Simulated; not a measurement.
# Zr8Br8, PBE: a self-consistent calculation at fixed positions

Program: an electronic-structure code (development build), plane waves with its own PAW datasets. The cell is strained, with displaced atoms. It was generated, and needn't be a real material.

## Input

Lengths are in Å, energies in eV and positions fractional. Keys for the starting density, mixing and convergence are left out.

```yaml
crystal:
  lattice:
    - [5.260723, 3.012027, -0.00767]
    - [-3.49773, 6.00774, 0.010965]
    - [1.736009, 1.010777, 9.297211]
  atoms:
    - { symbol: Zr, position: [0.285476, 0.25215, 0.632078] }
    - { symbol: Zr, position: [0.313247, 0.75822, 0.616905] }
    - { symbol: Zr, position: [0.79937, 0.993004, 0.626302] }
    - { symbol: Zr, position: [0.798137, 0.501524, 0.622225] }
    - { symbol: Zr, position: [0.198816, 0.995643, 0.370163] }
    - { symbol: Zr, position: [0.206243, 0.500632, 0.376245] }
    - { symbol: Zr, position: [0.717436, 0.248269, 0.371816] }
    - { symbol: Zr, position: [0.703229, 0.72441, 0.370451] }
    - { symbol: Br, position: [0.092212, 0.250314, 0.178667] }
    - { symbol: Br, position: [0.1223, 0.750308, 0.18494] }
    - { symbol: Br, position: [0.603128, 0.025953, 0.177072] }
    - { symbol: Br, position: [0.589841, 0.496251, 0.189217] }
    - { symbol: Br, position: [0.401475, 0.013473, 0.830984] }
    - { symbol: Br, position: [0.38502, 0.505546, 0.823025] }
    - { symbol: Br, position: [0.890076, 0.24855, 0.828935] }
    - { symbol: Br, position: [0.91389, 0.767421, 0.815788] }
kpoints:
  mp_grid: { grid: [3, 3, 2], shift: [0.5, 0.5, 0.0] }
magnetization:
  spin_polarized: false
scf:
  occupations: { method: fermi_dirac }
  lower_state_search: "off"
hamiltonian:
  pseudopotentials: { kind: paw }
  xc: pbe
basis:
  ecutwfc: 420
```

## Result

- Free energy: -55751.0737 eV per cell, -3484.4421 eV per atom (its zero depends on the PAW datasets)
- Energy extrapolated to zero smearing: -55750.9979 eV per cell
- Valence electrons: 152
- k-points at the start of the run: 10
- Spin: not polarised

Electrons near each atom are the smooth valence density's integral over a sphere (radii in Å: Zr 1.40, Br 1.40). The spheres may overlap, only waves up to 11 Å⁻¹ are summed, and the values aren't ionic charges.

| Atom | Electrons |
|---|---|
| Zr 1 | 9.97 |
| Zr 2 | 10.01 |
| Zr 3 | 10.01 |
| Zr 4 | 9.99 |
| Zr 5 | 10.05 |
| Zr 6 | 10.09 |
| Zr 7 | 10.07 |
| Zr 8 | 10.06 |
| Br 9 | 6.24 |
| Br 10 | 6.26 |
| Br 11 | 6.20 |
| Br 12 | 6.30 |
| Br 13 | 6.18 |
| Br 14 | 6.19 |
| Br 15 | 6.19 |
| Br 16 | 6.22 |

Long-wave Fourier components of the smooth valence density, as its integral over the cell times exp(-iG·r), in electrons:

| h k l | d, Å | Re | Im |
|---|---|---|---|
| 0 0 1 | 9.300 | -40.0 | -1.18 |
| 0 1 0 | 6.952 | -0.53 | -0.70 |
| 1 0 0 | 5.927 | 0.74 | -0.73 |
| 0 1 1 | 5.576 | 1.72 | -0.41 |
| 0 1 -1 | 5.560 | 2.28 | -4.08 |
| 1 0 1 | 5.554 | -0.64 | -0.41 |
| 0 0 2 | 4.650 | -24.1 | 1.24 |
| 1 0 -1 | 4.581 | -0.88 | -0.90 |
| 1 -1 0 | 4.527 | -0.24 | 0.73 |
| 1 1 0 | 4.493 | 2.45 | -1.57 |
| 1 -1 1 | 4.351 | -2.25 | 1.56 |
| 1 1 1 | 4.328 | -1.77 | -0.22 |
| 1 0 2 | 4.100 | -0.15 | 0.88 |
| 0 1 2 | 3.871 | -0.32 | -0.10 |

This state isn't known to be the ground state.
